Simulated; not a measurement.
# B8Os6Sc2, a composed functional +U: a self-consistent calculation at fixed positions

Program: an electronic-structure code (development build), plane waves with its own PAW datasets. The cell matches entry 1511504 of the Crystallography Open Database, at 0.993 times its volume per atom.

## Input

Lengths are in Å, energies in eV and positions fractional. Keys for the starting density, mixing and convergence are left out.

```yaml
crystal:
  lattice:
    - [2.943045, 0.0, 0.0]
    - [1.471523, -5.883995, 0.0]
    - [0.0, 0.0, -9.794854]
  atoms:
    - { symbol: B, position: [0.646, 0.708, 0.75] }
    - { symbol: B, position: [0.354, 0.292, 0.25] }
    - { symbol: Os, position: [0.2014, 0.5972, 0.3918] }
    - { symbol: Os, position: [0.7986, 0.4028, 0.8918] }
    - { symbol: Os, position: [0.7986, 0.4028, 0.6082] }
    - { symbol: Os, position: [0.2014, 0.5972, 0.1082] }
    - { symbol: B, position: [0.368, 0.264, 0.75] }
    - { symbol: B, position: [0.632, 0.736, 0.25] }
    - { symbol: Sc, position: [0.5, 0.0, 0.0] }
    - { symbol: Sc, position: [0.5, 0.0, 0.5] }
    - { symbol: B, position: [0.153, 0.694, 0.892] }
    - { symbol: B, position: [0.847, 0.306, 0.392] }
    - { symbol: B, position: [0.847, 0.306, 0.108] }
    - { symbol: B, position: [0.153, 0.694, 0.608] }
    - { symbol: Os, position: [0.0106, 0.9788, 0.75] }
    - { symbol: Os, position: [0.9894, 0.0212, 0.25] }
kpoints:
  mp_grid: { grid: [6, 3, 2], shift: [0.5, 0.5, 0.0] }
magnetization:
  spin_polarized: false
scf:
  occupations: { method: cold, width: 0.0325 }
  lower_state_search: "off"
hamiltonian:
  pseudopotentials: { kind: paw }
  xc: { exchange: rpbe, correlation: pbe }
  hubbard:
    projectors: all-electron-ortho-atomic
    sites: [{ species: Os, l: d, u_eff: 3.66 }]
basis:
  ecutwfc: 420
```

## Result

- Free energy: -73906.7318 eV per cell, -4619.1707 eV per atom (its zero depends on the PAW datasets)
- Energy extrapolated to zero smearing: -73906.7321 eV per cell
- Valence electrons: 142
- k-points at the start of the run: 18
- Spin: not polarised

Electrons near each atom are the smooth valence density's integral over a sphere (radii in Å: B 1.15, Os 1.40, Sc 1.40). The spheres may overlap, only waves up to 11 Å⁻¹ are summed, and the values aren't ionic charges.

| Atom | Electrons |
|---|---|
| B 1 | 3.23 |
| B 2 | 3.23 |
| Os 3 | 15.38 |
| Os 4 | 15.38 |
| Os 5 | 15.38 |
| Os 6 | 15.38 |
| B 7 | 3.33 |
| B 8 | 3.33 |
| Sc 9 | 9.80 |
| Sc 10 | 9.80 |
| B 11 | 3.16 |
| B 12 | 3.16 |
| B 13 | 3.16 |
| B 14 | 3.16 |
| Os 15 | 15.52 |
| Os 16 | 15.52 |

Eigenvalues of the Hubbard occupation matrices (for one spin):

- Os 3 5d: 0.60 0.68 0.68 0.72 0.80
- Os 4 5d: 0.60 0.68 0.68 0.72 0.80
- Os 5 5d: 0.60 0.68 0.68 0.72 0.80
- Os 6 5d: 0.60 0.68 0.68 0.72 0.80
- Os 15 5d: 0.57 0.62 0.68 0.77 0.86
- Os 16 5d: 0.57 0.62 0.68 0.77 0.86

Long-wave Fourier components of the smooth valence density, as its integral over the cell times exp(-iG·r), in electrons:

| h k l | d, Å | Re | Im |
|---|---|---|---|
| 0 1 0 | 5.884 | -4.15 | 0.00 |
| 0 1 1 | 5.044 | 10.1 | 0.00 |
| 0 1 -1 | 5.044 | -10.1 | 0.00 |
| 0 0 2 | 4.897 | -4.52 | 0.00 |
| 0 1 2 | 3.764 | -13.7 | 0.00 |
| 0 1 -2 | 3.764 | -13.7 | 0.00 |
| 0 2 0 | 2.942 | 33.0 | 0.00 |
| 1 0 0 | 2.855 | 15.4 | 0.00 |
| 1 1 0 | 2.855 | 15.4 | 0.00 |
| 0 1 3 | 2.855 | 15.7 | 0.00 |
| 0 1 -3 | 2.855 | -15.7 | 0.00 |
| 0 2 1 | 2.818 | -21.9 | 0.00 |
| 0 2 -1 | 2.818 | 21.9 | 0.00 |
| 1 1 1 | 2.741 | 16.4 | 0.00 |

This state isn't known to be the ground state.
